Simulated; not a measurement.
# TaB, LDA with spin-orbit coupling: a self-consistent calculation at fixed positions

Program: an electronic-structure code (development build), plane waves with its own PAW datasets. The cell is a known structure type with other elements put in, at an estimated volume. It was generated, and needn't be a real material.

## Input

Lengths are in Å, energies in eV and positions fractional. Keys for the starting density, mixing and convergence are left out.

```yaml
crystal:
  lattice:
    - [2.773133, 0.0, 0.0]
    - [0.0, 2.773133, 0.0]
    - [0.0, 0.0, 3.094523]
  atoms:
    - { symbol: Ta, position: [0.5, 0.5, 0.5] }
    - { symbol: B, position: [0.0, 0.0, 0.0] }
kpoints:
  mp_grid: { grid: [6, 6, 6], shift: [0.5, 0.5, 0.5] }
magnetization:
  noncollinear: true
  spin_orbit: true
scf:
  occupations: { method: fermi_dirac }
hamiltonian:
  pseudopotentials: { kind: paw_fr }
  xc: lda
basis:
  ecutwfc: 420
```

## Result

- Free energy: -9853.6580 eV per cell, -4926.8290 eV per atom (its zero depends on the PAW datasets)
- Energy extrapolated to zero smearing: -9853.6301 eV per cell
- Valence electrons: 16
- k-points at the start of the run: 18
- Spin: spinor wavefunctions, with every site's spin moment under 0.01 μB

Electrons near each atom are the smooth valence density's integral over a sphere (radii in Å: Ta 1.40, B 1.15). The spheres may overlap, only waves up to 11 Å⁻¹ are summed, and the values aren't ionic charges.

| Atom | Electrons |
|---|---|
| Ta 1 | 11.57 |
| B 2 | 2.82 |

Long-wave Fourier components of the smooth valence density, as the integral over the cell of the density times exp(-iG·r), in electrons:

| h k l | d, Å | Re | Im |
|---|---|---|---|
| 0 0 1 | 3.095 | -5.43 | 0.00 |
| 0 1 0 | 2.773 | -4.76 | 0.00 |
| 1 0 0 | 2.773 | -4.76 | 0.00 |
| 0 1 1 | 2.065 | 4.19 | 0.00 |
| 0 1 -1 | 2.065 | 4.19 | 0.00 |
| 1 0 1 | 2.065 | 4.19 | 0.00 |
| 1 0 -1 | 2.065 | 4.19 | 0.00 |
| 1 1 0 | 1.961 | 3.70 | 0.00 |
| 1 -1 0 | 1.961 | 3.70 | 0.00 |
| 1 1 1 | 1.656 | -2.02 | 0.00 |
| 1 1 -1 | 1.656 | -2.02 | 0.00 |
| 1 -1 1 | 1.656 | -2.02 | 0.00 |
| 1 -1 -1 | 1.656 | -2.02 | 0.00 |
| 0 0 2 | 1.547 | 1.82 | 0.00 |

This state isn't known to be the ground state.
